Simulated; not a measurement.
# Ti2Ge2Er2O2Na5CuS, PBE: a self-consistent calculation at fixed positions

Program: an electronic-structure code (development build), plane waves with its own PAW datasets. The cell is a stack of two films. It was generated, and needn't be a real material.

## Input

Lengths are in Å, energies in eV and positions fractional. Keys for the starting density, mixing and convergence are left out.

```yaml
crystal:
  lattice:
    - [4.308472, -0.007482, -0.000794]
    - [0.013753, -7.935913, 0.010134]
    - [-0.001775, -0.012337, 9.651386]
  atoms:
    - { symbol: Ti, position: [0.177441, 0.725985, 0.273407] }
    - { symbol: Ti, position: [0.68749, 0.721796, 0.095849] }
    - { symbol: Ge, position: [0.72016, 0.982717, 0.280412] }
    - { symbol: Ge, position: [0.182794, 0.491871, 0.087328] }
    - { symbol: Er, position: [0.648284, 0.377109, 0.276714] }
    - { symbol: Er, position: [0.178322, 0.068199, 0.103055] }
    - { symbol: O, position: [0.982195, 0.899979, 0.836207] }
    - { symbol: O, position: [0.99167, 0.448505, 0.824216] }
    - { symbol: Na, position: [0.452144, 0.946403, 0.831138] }
    - { symbol: Na, position: [0.957345, 0.941056, 0.567543] }
    - { symbol: Na, position: [0.446098, 0.41502, 0.835437] }
    - { symbol: Na, position: [0.965546, 0.410015, 0.560664] }
    - { symbol: Cu, position: [0.957036, 0.67145, 0.834523] }
    - { symbol: Na, position: [0.968143, 0.172385, 0.827108] }
    - { symbol: S, position: [0.481577, 0.179424, 0.579265] }
kpoints:
  mp_grid: { grid: [4, 3, 2], shift: [0.0, 0.5, 0.5] }
magnetization:
  spin_polarized: false
scf:
  occupations: { method: fermi_dirac }
  lower_state_search: "off"
hamiltonian:
  pseudopotentials: { kind: paw }
  xc: pbe
basis:
  ecutwfc: 420
```

## Result

- Free energy: -53857.2473 eV per cell, -3590.4832 eV per atom (its zero depends on the PAW datasets)
- Energy extrapolated to zero smearing: -53856.5829 eV per cell
- Valence electrons: 178
- k-points at the start of the run: 12
- Spin: not polarised

Electrons near each atom are the smooth valence density's integral over a sphere (radii in Å: Ti 1.40, Ge 1.40, Er 1.40, O 0.95, Na 1.40, Cu 1.40, S 1.32). The spheres may overlap, only waves up to 11 Å⁻¹ are summed, and the values aren't ionic charges.

| Atom | Electrons |
|---|---|
| Ti 1 | 10.75 |
| Ti 2 | 10.72 |
| Ge 3 | 12.97 |
| Ge 4 | 12.97 |
| Er 5 | 19.97 |
| Er 6 | 20.04 |
| O 7 | 5.64 |
| O 8 | 5.66 |
| Na 9 | 8.57 |
| Na 10 | 8.26 |
| Na 11 | 8.65 |
| Na 12 | 8.28 |
| Cu 13 | 19.28 |
| Na 14 | 8.52 |
| S 15 | 5.22 |

Long-wave Fourier components of the smooth valence density, as its integral over the cell times exp(-iG·r), in electrons:

| h k l | d, Å | Re | Im |
|---|---|---|---|
| 0 0 1 | 9.651 | 36.6 | -12.9 |
| 0 1 0 | 7.936 | -1.40 | 1.94 |
| 0 1 1 | 6.138 | -8.51 | 9.52 |
| 0 1 -1 | 6.122 | 2.65 | 14.7 |
| 0 0 2 | 4.826 | -37.0 | 4.69 |
| 1 0 0 | 4.309 | 30.3 | 4.58 |
| 0 1 2 | 4.128 | -5.18 | -13.7 |
| 0 1 -2 | 4.119 | 13.5 | 6.11 |
| 0 2 0 | 3.968 | 25.3 | 10.3 |
| 1 0 -1 | 3.935 | 4.51 | -42.8 |
| 1 0 1 | 3.934 | 11.5 | 4.51 |
| 1 1 0 | 3.792 | -1.42 | 12.4 |
| 1 -1 0 | 3.781 | 3.16 | -19.2 |
| 0 2 1 | 3.673 | 9.98 | -28.4 |

This state isn't known to be the ground state.
